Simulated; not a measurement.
# PtCl, a composed functional: a self-consistent calculation at fixed positions

Program: an electronic-structure code (development build), plane waves with its own PAW datasets. The cell is a known structure type with other elements put in, at an estimated volume. It was generated, and needn't be a real material.

## Input

Lengths are in Å, energies in eV and positions fractional. Keys for the starting density, mixing and convergence are left out.

```yaml
crystal:
  lattice:
    - [0.0, 3.016147, 3.016147]
    - [3.016147, 0.0, 3.016147]
    - [3.016147, 3.016147, 0.0]
  atoms:
    - { symbol: Pt, position: [0.0, 0.0, 0.0] }
    - { symbol: Cl, position: [0.5, 0.5, 0.5] }
kpoints:
  mp_grid: { grid: [3, 3, 3], shift: [0, 0, 0] }
magnetization:
  spin_polarized: false
scf:
  occupations: { method: fermi_dirac }
hamiltonian:
  pseudopotentials: { kind: paw }
  xc:
    exchange: pbe
    correlation: pbe
    exx: { coeff: 0.303, omega: 0.141 }
basis:
  ecutwfc: 420
```

## Result

The hybrid ran on the mesh above. Its free energy and density were then corrected to a 5×5×5 mesh, by adding the change that a PBE run showed between the two meshes.

- Free energy: -13603.0370 eV per cell, -6801.5185 eV per atom (its zero depends on the PAW datasets)
- Valence electrons: 25
- k-points at the start of the run: 4
- Spin: not polarised

Electrons near each atom are the smooth valence density's integral over a sphere (radii in Å: Pt 1.40, Cl 1.28). The spheres may overlap, only waves up to 11 Å⁻¹ are summed, and the values aren't ionic charges.

| Atom | Electrons |
|---|---|
| Pt 1 | 16.45 |
| Cl 2 | 6.03 |

Long-wave Fourier components of the smooth valence density, as its integral over the cell times exp(-iG·r), in electrons:

| h k l | d, Å | Re | Im |
|---|---|---|---|
| 0 0 1 | 3.483 | 8.11 | 0.00 |
| 0 1 0 | 3.483 | 8.11 | 0.00 |
| 1 0 0 | 3.483 | 8.11 | 0.00 |
| 1 1 1 | 3.483 | 8.11 | 0.00 |
| 0 1 1 | 3.016 | 14.4 | 0.00 |
| 1 0 1 | 3.016 | 14.4 | 0.00 |
| 1 1 0 | 3.016 | 14.4 | 0.00 |
| 0 1 -1 | 2.133 | 8.93 | 0.00 |
| 1 0 -1 | 2.133 | 8.93 | 0.00 |
| 1 1 2 | 2.133 | 8.93 | 0.00 |
| 1 2 1 | 2.133 | 8.93 | 0.00 |
| 1 -1 0 | 2.133 | 8.93 | 0.00 |
| 2 1 1 | 2.133 | 8.93 | 0.00 |
| 0 1 2 | 1.819 | 4.55 | 0.00 |

This state isn't known to be the ground state.
